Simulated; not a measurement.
# Pt3Yb, r2SCAN: a self-consistent calculation at fixed positions

Program: an electronic-structure code (development build), plane waves with its own PAW datasets. The cell is strained, with displaced atoms. It was generated, and needn't be a real material.

## Input

Lengths are in Å, energies in eV and positions fractional. Keys for the starting density, mixing and convergence are left out.

```yaml
crystal:
  lattice:
    - [3.953098, -0.057734, 0.003499]
    - [-0.057734, 3.987271, -0.037654]
    - [0.003499, -0.037654, 3.971505]
  atoms:
    - { symbol: Pt, position: [0.972828, 0.497338, 0.467159] }
    - { symbol: Pt, position: [0.473929, 0.944797, 0.453489] }
    - { symbol: Pt, position: [0.396752, 0.46321, 0.034035] }
    - { symbol: Yb, position: [0.988801, 0.983357, 0.975156] }
kpoints:
  mp_grid: { grid: [5, 5, 5], shift: [0.0, 0.0, 0.0] }
magnetization:
  spin_polarized: true
scf:
  occupations: { method: fermi_dirac }
hamiltonian:
  pseudopotentials: { kind: paw }
  xc: r2scan
basis:
  ecutwfc: 500
```

## Result

- Free energy: -51417.9595 eV per cell, -12854.4899 eV per atom (its zero depends on the PAW datasets)
- Energy extrapolated to zero smearing: -51417.8881 eV per cell
- Valence electrons: 78
- k-points at the start of the run: 63
- Spin: collinear
- Total spin moment of the cell: about 0.8 μB

Electrons near each atom are the smooth valence density's integral over a sphere (radii in Å: Pt 1.40, Yb 1.40). The spheres may overlap, only waves up to 11 Å⁻¹ are summed, and the values aren't ionic charges. The spin moments are the program's own, from other spheres that don't overlap.

| Atom | Electrons | Spin moment, μB |
|---|---|---|
| Pt 1 | 17.35 | 0.03 |
| Pt 2 | 17.30 | 0.04 |
| Pt 3 | 17.45 | 0.05 |
| Yb 4 | 22.54 | 0.67 |

Long-wave Fourier components of the smooth valence density, as the integral over the cell of the density times exp(-iG·r), in electrons:

| h k l | d, Å | Re | Im |
|---|---|---|---|
| 0 1 0 | 3.986 | 4.99 | 3.23 |
| 0 0 1 | 3.971 | 5.84 | -6.49 |
| 1 0 0 | 3.952 | 8.18 | -6.67 |
| 1 -1 0 | 2.848 | 4.89 | 3.95 |
| 0 1 -1 | 2.840 | 6.30 | -7.76 |
| 1 0 1 | 2.803 | 5.75 | -0.08 |
| 1 0 -1 | 2.799 | 8.92 | -10.0 |
| 0 1 1 | 2.787 | 6.71 | 0.02 |
| 1 1 0 | 2.766 | 3.04 | 3.67 |
| 1 -1 1 | 2.330 | 37.1 | 7.07 |
| 1 -1 -1 | 2.299 | 34.7 | -1.89 |
| 1 1 -1 | 2.283 | 32.6 | 8.81 |
| 1 1 1 | 2.257 | 31.1 | 17.7 |
| 0 2 0 | 1.993 | 28.3 | 9.55 |

This state isn't known to be the ground state.
